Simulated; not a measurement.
# Se2ErRbMn2Sb2S4Br2, PBE: a self-consistent calculation at fixed positions

Program: an electronic-structure code (development build), plane waves with its own PAW datasets. The cell is a stack of two films. It was generated, and needn't be a real material.

## Input

Lengths are in Å, energies in eV and positions fractional. Keys for the starting density, mixing and convergence are left out.

```yaml
crystal:
  lattice:
    - [4.102898, -0.021088, -0.022649]
    - [-2.089078, 7.301922, 0.056088]
    - [-0.07237, 0.080157, 13.104285]
  atoms:
    - { symbol: Se, position: [0.626817, 0.907018, 0.198261] }
    - { symbol: Se, position: [0.014804, 0.552316, 0.034201] }
    - { symbol: Er, position: [0.092396, 0.672126, 0.291111] }
    - { symbol: Rb, position: [0.336626, 0.24485, 0.1211] }
    - { symbol: Mn, position: [0.306126, 0.128647, 0.379001] }
    - { symbol: Sb, position: [0.683831, 0.729392, 0.573761] }
    - { symbol: Sb, position: [0.964585, 0.576668, 0.818518] }
    - { symbol: S, position: [0.186873, 0.007907, 0.541478] }
    - { symbol: S, position: [0.34047, 0.28997, 0.84699] }
    - { symbol: Br, position: [0.646212, 0.870546, 0.951002] }
    - { symbol: Br, position: [0.908814, 0.393435, 0.419033] }
    - { symbol: S, position: [0.613305, 0.872445, 0.733597] }
    - { symbol: S, position: [0.911461, 0.402143, 0.650008] }
    - { symbol: Mn, position: [0.31288, 0.129848, 0.690205] }
kpoints:
  mp_grid: { grid: [5, 3, 2], shift: [0.5, 0.0, 0.5] }
magnetization:
  spin_polarized: false
scf:
  occupations: { method: fermi_dirac }
  lower_state_search: "off"
hamiltonian:
  pseudopotentials: { kind: paw }
  xc: pbe
basis:
  ecutwfc: 420
```

## Result

- Free energy: -56231.8717 eV per cell, -4016.5623 eV per atom (its zero depends on the PAW datasets)
- Energy extrapolated to zero smearing: -56231.2581 eV per cell
- Valence electrons: 161
- k-points at the start of the run: 15
- Spin: not polarised

Electrons near each atom are the smooth valence density's integral over a sphere (radii in Å: Se 1.40, Er 1.40, Rb 1.40, Mn 1.40, Sb 1.40, S 1.32, Br 1.40). The spheres may overlap, only waves up to 11 Å⁻¹ are summed, and the values aren't ionic charges.

| Atom | Electrons |
|---|---|
| Se 1 | 14.89 |
| Se 2 | 14.80 |
| Er 3 | 19.98 |
| Rb 4 | 7.49 |
| Mn 5 | 13.96 |
| Sb 6 | 12.97 |
| Sb 7 | 12.77 |
| S 8 | 5.44 |
| S 9 | 5.10 |
| Br 10 | 5.94 |
| Br 11 | 6.10 |
| S 12 | 5.20 |
| S 13 | 5.13 |
| Mn 14 | 14.25 |

Long-wave Fourier components of the smooth valence density, as its integral over the cell times exp(-iG·r), in electrons:

| h k l | d, Å | Re | Im |
|---|---|---|---|
| 0 0 1 | 13.103 | -7.45 | -6.13 |
| 0 1 0 | 7.291 | -2.42 | 18.4 |
| 0 0 2 | 6.551 | -20.9 | -4.16 |
| 0 1 1 | 6.404 | -4.87 | 0.13 |
| 0 1 -1 | 6.338 | -27.8 | 10.3 |
| 0 1 2 | 4.903 | -7.58 | -17.7 |
| 0 1 -2 | 4.844 | -13.3 | 5.23 |
| 0 0 3 | 4.368 | 15.3 | 1.27 |
| 1 -1 0 | 3.960 | -15.0 | -23.0 |
| 1 0 0 | 3.939 | 13.0 | -12.7 |
| 1 -1 -1 | 3.805 | -22.3 | -3.72 |
| 1 0 -1 | 3.780 | 15.1 | 10.2 |
| 1 -1 1 | 3.776 | -10.7 | 28.6 |
| 0 1 3 | 3.767 | -39.3 | -0.79 |

This state isn't known to be the ground state.
